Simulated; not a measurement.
# NaSi, PBEsol: a self-consistent calculation at fixed positions

Program: an electronic-structure code (development build), plane waves with its own PAW datasets. The system is an isolated atom, molecule or cluster in a periodic box.

## Input

Lengths are in Å, energies in eV and positions fractional. Keys for the starting density, mixing and convergence are left out.

```yaml
crystal:
  lattice:
    - [8.455073, 0.0, 0.0]
    - [0.0, 9.08916, 0.0]
    - [0.0, 0.0, 9.04642]
  atoms:
    - { symbol: Na, position: [0.437754467, 0.398310224, 0.397616557], spin: 0.5 }
    - { symbol: Si, position: [0.562245533, 0.601689776, 0.602383443], spin: 0.5 }
kpoints:
  mp_grid: { grid: [1, 1, 1], shift: [0.0, 0.0, 0.0] }
magnetization:
  spin_polarized: true
scf:
  occupations: { method: gaussian, width: 0.1819 }
hamiltonian:
  pseudopotentials: { kind: paw }
  xc: pbesol
basis:
  ecutwfc: 420
```

## Result

- Free energy: -2092.8720 eV per cell, -1046.4360 eV per atom (its zero depends on the PAW datasets)
- Energy extrapolated to zero smearing: -2092.8714 eV per cell
- Valence electrons: 13
- k-points at the start of the run: 1
- Spin: collinear
- Total spin moment of the cell: about 3.0 μB

Electrons near each atom are the smooth valence density's integral over a sphere (radii in Å: Na 1.40, Si 1.40). The spheres may overlap, only waves up to 11 Å⁻¹ are summed, and the values aren't ionic charges. The spin moments are the program's own, from other spheres that don't overlap.

| Atom | Electrons | Spin moment, μB |
|---|---|---|
| Na 1 | 8.15 | 0.10 |
| Si 2 | 2.72 | 1.08 |

Long-wave Fourier components of the smooth valence density, as its integral over the cell times exp(-iG·r), in electrons:

| h k l | d, Å | Re | Im |
|---|---|---|---|
| 0 1 0 | 9.089 | -9.72 | -2.57 |
| 0 0 1 | 9.046 | -9.68 | -2.59 |
| 1 0 0 | 8.455 | -11.0 | -1.67 |
| 0 1 1 | 6.412 | 3.46 | 4.45 |
| 0 1 -1 | 6.412 | 11.1 | -0.02 |
| 1 1 0 | 6.191 | 5.86 | 4.04 |
| 1 -1 0 | 6.191 | 10.7 | -1.17 |
| 1 0 1 | 6.177 | 5.82 | 4.06 |
| 1 0 -1 | 6.177 | 10.6 | -1.19 |
| 1 1 1 | 5.109 | 0.73 | -4.92 |
| 1 1 -1 | 5.109 | -9.54 | -1.90 |
| 1 -1 1 | 5.109 | -9.50 | -1.94 |
| 1 -1 -1 | 5.109 | -6.58 | 3.91 |
| 0 2 0 | 4.545 | 2.99 | 4.98 |

This state isn't known to be the ground state.
